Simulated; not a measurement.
# In6Tb2Ca2Hg6, a composed functional: a self-consistent calculation at fixed positions

Program: an electronic-structure code (development build), plane waves with its own PAW datasets. The cell is a stack of two films. It was generated, and needn't be a real material.

## Input

Lengths are in Å, energies in eV and positions fractional. Keys for the starting density, mixing and convergence are left out.

```yaml
crystal:
  lattice:
    - [4.477355, -0.034046, 0.009209]
    - [0.034046, -4.64423, 0.033188]
    - [0.037909, -0.136623, 18.873758]
  atoms:
    - { symbol: In, position: [0.57304, 0.863398, 0.177243] }
    - { symbol: In, position: [0.605454, 0.859363, 0.39914] }
    - { symbol: In, position: [0.080203, 0.863229, 0.04799] }
    - { symbol: In, position: [0.083714, 0.901356, 0.286044] }
    - { symbol: In, position: [0.055524, 0.372839, 0.180664] }
    - { symbol: In, position: [0.101785, 0.339734, 0.405981] }
    - { symbol: Tb, position: [0.61571, 0.350881, 0.052278] }
    - { symbol: Tb, position: [0.564769, 0.363428, 0.296952] }
    - { symbol: Ca, position: [0.956309, 0.226283, 0.530371] }
    - { symbol: Ca, position: [0.947361, 0.29858, 0.797068] }
    - { symbol: Hg, position: [0.456173, 0.275399, 0.671654] }
    - { symbol: Hg, position: [0.444149, 0.310826, 0.908212] }
    - { symbol: Hg, position: [0.933264, 0.745334, 0.662915] }
    - { symbol: Hg, position: [0.949243, 0.788623, 0.918392] }
    - { symbol: Hg, position: [0.376384, 0.78198, 0.532147] }
    - { symbol: Hg, position: [0.470936, 0.784559, 0.789847] }
kpoints:
  mp_grid: { grid: [4, 4, 1], shift: [0.5, 0.0, 0.5] }
magnetization:
  spin_polarized: false
scf:
  occupations: { method: gaussian, width: 0.2743 }
  lower_state_search: standard
hamiltonian:
  pseudopotentials: { kind: paw }
  xc: { exchange: r2scan, correlation: pbesol }
basis:
  ecutwfc: 500
```

## Result

- Free energy: -140355.4705 eV per cell, -8772.2169 eV per atom (its zero depends on the PAW datasets)
- Energy extrapolated to zero smearing: -140355.2381 eV per cell
- Valence electrons: 256
- k-points at the start of the run: 8
- Spin: not polarised

Electrons near each atom are the smooth valence density's integral over a sphere (radii in Å: In 1.40, Tb 1.40, Ca 1.40, Hg 1.40). The spheres may overlap, only waves up to 11 Å⁻¹ are summed, and the values aren't ionic charges.

| Atom | Electrons |
|---|---|
| In 1 | 11.52 |
| In 2 | 11.56 |
| In 3 | 11.59 |
| In 4 | 11.60 |
| In 5 | 11.54 |
| In 6 | 11.67 |
| Tb 7 | 16.81 |
| Tb 8 | 16.97 |
| Ca 9 | 8.58 |
| Ca 10 | 8.42 |
| Hg 11 | 18.58 |
| Hg 12 | 18.66 |
| Hg 13 | 18.58 |
| Hg 14 | 18.67 |
| Hg 15 | 18.67 |
| Hg 16 | 18.61 |

Long-wave Fourier components of the smooth valence density, as its integral over the cell times exp(-iG·r), in electrons:

| h k l | d, Å | Re | Im |
|---|---|---|---|
| 0 0 1 | 18.872 | 4.66 | 11.1 |
| 0 0 2 | 9.436 | -8.59 | 5.64 |
| 0 0 3 | 6.291 | 12.9 | 11.4 |
| 0 0 4 | 4.718 | -6.53 | 4.16 |
| 0 1 0 | 4.644 | -2.83 | 8.06 |
| 0 1 1 | 4.524 | -22.1 | -7.11 |
| 0 1 -1 | 4.494 | 10.2 | -7.19 |
| 1 0 0 | 4.477 | -20.5 | -1.13 |
| 1 0 1 | 4.360 | 7.15 | 5.80 |
| 1 0 -1 | 4.352 | -2.55 | 18.0 |
| 0 1 2 | 4.190 | 6.18 | 3.32 |
| 0 1 -2 | 4.143 | 0.69 | 2.91 |
| 1 0 2 | 4.051 | 11.4 | -10.1 |
| 1 0 -2 | 4.039 | 7.54 | -0.71 |

This state isn't known to be the ground state.
